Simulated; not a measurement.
# SrCrO3, HSE06: a self-consistent calculation at fixed positions

Program: an electronic-structure code (development build), plane waves with its own PAW datasets. The cell is a known structure type with other elements put in, at an estimated volume. It was generated, and needn't be a real material.

## Input

Lengths are in Å, energies in eV and positions fractional. Keys for the starting density, mixing and convergence are left out.

```yaml
crystal:
  lattice:
    - [3.855028, 0.0, 0.0]
    - [0.0, 3.855028, 0.0]
    - [0.0, 0.0, 3.855028]
  atoms:
    - { symbol: Sr, position: [0.0, 0.0, 0.0] }
    - { symbol: Cr, position: [0.5, 0.5, 0.5], spin: 3.0 }
    - { symbol: O, position: [0.5, 0.0, 0.5] }
    - { symbol: O, position: [0.0, 0.5, 0.5] }
    - { symbol: O, position: [0.5, 0.5, 0.0] }
kpoints:
  mp_grid: { grid: [3, 3, 3], shift: [0, 0, 0] }
magnetization:
  spin_polarized: true
scf:
  occupations: { method: fermi_dirac }
hamiltonian:
  pseudopotentials: { kind: paw }
  xc: hse06
basis:
  ecutwfc: 420
```

## Result

The hybrid ran on the mesh above. Its free energy and density were then corrected to a 5×5×5 mesh, by adding the change that a PBE run showed between the two meshes.

- Free energy: -8629.5364 eV per cell, -1725.9073 eV per atom (its zero depends on the PAW datasets)
- Valence electrons: 42
- Spin: collinear
- Total spin moment of the cell: about 2.1 μB

Electrons near each atom are the smooth valence density's integral over a sphere (radii in Å: Sr 1.40, Cr 1.40, O 0.95). The spheres may overlap, only waves up to 11 Å⁻¹ are summed, and the values aren't ionic charges. The spin moments are the program's own, from other spheres that don't overlap.

| Atom | Electrons | Spin moment, μB |
|---|---|---|
| Sr 1 | 8.05 | 0.00 |
| Cr 2 | 14.41 | 1.73 |
| O 3 | 5.75 | -0.01 |
| O 4 | 5.75 | -0.01 |
| O 5 | 5.75 | -0.01 |

Long-wave Fourier components of the smooth valence density, as its integral over the cell times exp(-iG·r), in electrons:

| h k l | d, Å | Re | Im |
|---|---|---|---|
| 0 0 1 | 3.855 | -9.60 | 0.00 |
| 0 1 0 | 3.855 | -9.60 | 0.00 |
| 1 0 0 | 3.855 | -9.60 | 0.00 |
| 0 1 1 | 2.726 | 8.43 | 0.00 |
| 0 1 -1 | 2.726 | 8.36 | 0.00 |
| 1 0 1 | 2.726 | 8.35 | 0.00 |
| 1 0 -1 | 2.726 | 8.43 | 0.00 |
| 1 1 0 | 2.726 | 8.36 | 0.00 |
| 1 -1 0 | 2.726 | 8.43 | 0.00 |
| 1 1 1 | 2.226 | 6.15 | 0.00 |
| 1 1 -1 | 2.226 | 6.15 | 0.00 |
| 1 -1 1 | 2.226 | 6.15 | 0.00 |
| 1 -1 -1 | 2.226 | 6.14 | 0.00 |
| 0 0 2 | 1.927 | 16.9 | 0.00 |

This state isn't known to be the ground state. A hybrid can settle in a wrong state on a partly filled d or f shell, so these values are doubtful.
